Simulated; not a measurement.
# Hg2F6, a composed functional: a self-consistent calculation at fixed positions

Program: an electronic-structure code (development build), plane waves with its own PAW datasets. The cell is a known structure type with other elements put in, at an estimated volume. It was generated, and needn't be a real material.

## Input

Lengths are in Å, energies in eV and positions fractional. Keys for the starting density, mixing and convergence are left out.

```yaml
crystal:
  lattice:
    - [5.367463, 0.0, 0.0]
    - [-2.683732, 1.549455, 4.819776]
    - [2.683732, -4.648366, 0.0]
  atoms:
    - { symbol: Hg, position: [0.0, 0.0, 0.0] }
    - { symbol: Hg, position: [0.5, 0.5, 0.5] }
    - { symbol: F, position: [0.8771, 0.75, 0.25] }
    - { symbol: F, position: [0.25, 0.75, 0.6229] }
    - { symbol: F, position: [0.6229, 0.75, 0.8771] }
    - { symbol: F, position: [0.1229, 0.25, 0.75] }
    - { symbol: F, position: [0.75, 0.25, 0.3771] }
    - { symbol: F, position: [0.3771, 0.25, 0.1229] }
kpoints:
  mp_grid: { grid: [4, 4, 4], shift: [0.0, 0.5, 0.0] }
magnetization:
  spin_polarized: false
scf:
  occupations: { method: fermi_dirac }
  lower_state_search: "off"
hamiltonian:
  pseudopotentials: { kind: paw }
  xc: { exchange: r2scan, correlation: pbesol }
basis:
  ecutwfc: 500
```

## Result

- Free energy: -32544.0113 eV per cell, -4068.0014 eV per atom (its zero depends on the PAW datasets)
- Energy extrapolated to zero smearing: -32543.9711 eV per cell
- Valence electrons: 82
- k-points at the start of the run: 10
- Spin: not polarised

Electrons near each atom are the smooth valence density's integral over a sphere (radii in Å: Hg 1.40, F 0.96). The spheres may overlap, only waves up to 11 Å⁻¹ are summed, and the values aren't ionic charges.

| Atom | Electrons |
|---|---|
| Hg 1 | 18.73 |
| Hg 2 | 18.73 |
| F 3 | 6.73 |
| F 4 | 6.73 |
| F 5 | 6.73 |
| F 6 | 6.73 |
| F 7 | 6.73 |
| F 8 | 6.73 |

Long-wave Fourier components of the smooth valence density, as its integral over the cell times exp(-iG·r), in electrons:

| h k l | d, Å | Re | Im |
|---|---|---|---|
| 0 1 -1 | 3.910 | 34.0 | 0.00 |
| 1 0 1 | 3.910 | 34.0 | 0.00 |
| 1 -1 0 | 3.910 | 34.0 | 0.00 |
| 0 1 1 | 2.853 | 19.5 | 0.00 |
| 1 1 0 | 2.853 | 19.5 | 0.00 |
| 1 -2 1 | 2.853 | 19.5 | 0.00 |
| 1 -1 2 | 2.684 | 7.98 | 0.00 |
| 2 -1 1 | 2.684 | 7.98 | 0.00 |
| 1 0 -1 | 2.684 | 7.98 | 0.00 |
| 0 2 0 | 2.410 | -8.27 | 0.00 |
| 1 0 2 | 2.345 | -22.6 | 0.00 |
| 1 1 -1 | 2.345 | -22.6 | 0.00 |
| 1 -2 2 | 2.345 | 22.6 | 0.00 |
| 1 -1 -1 | 2.345 | 22.6 | 0.00 |

This state isn't known to be the ground state.
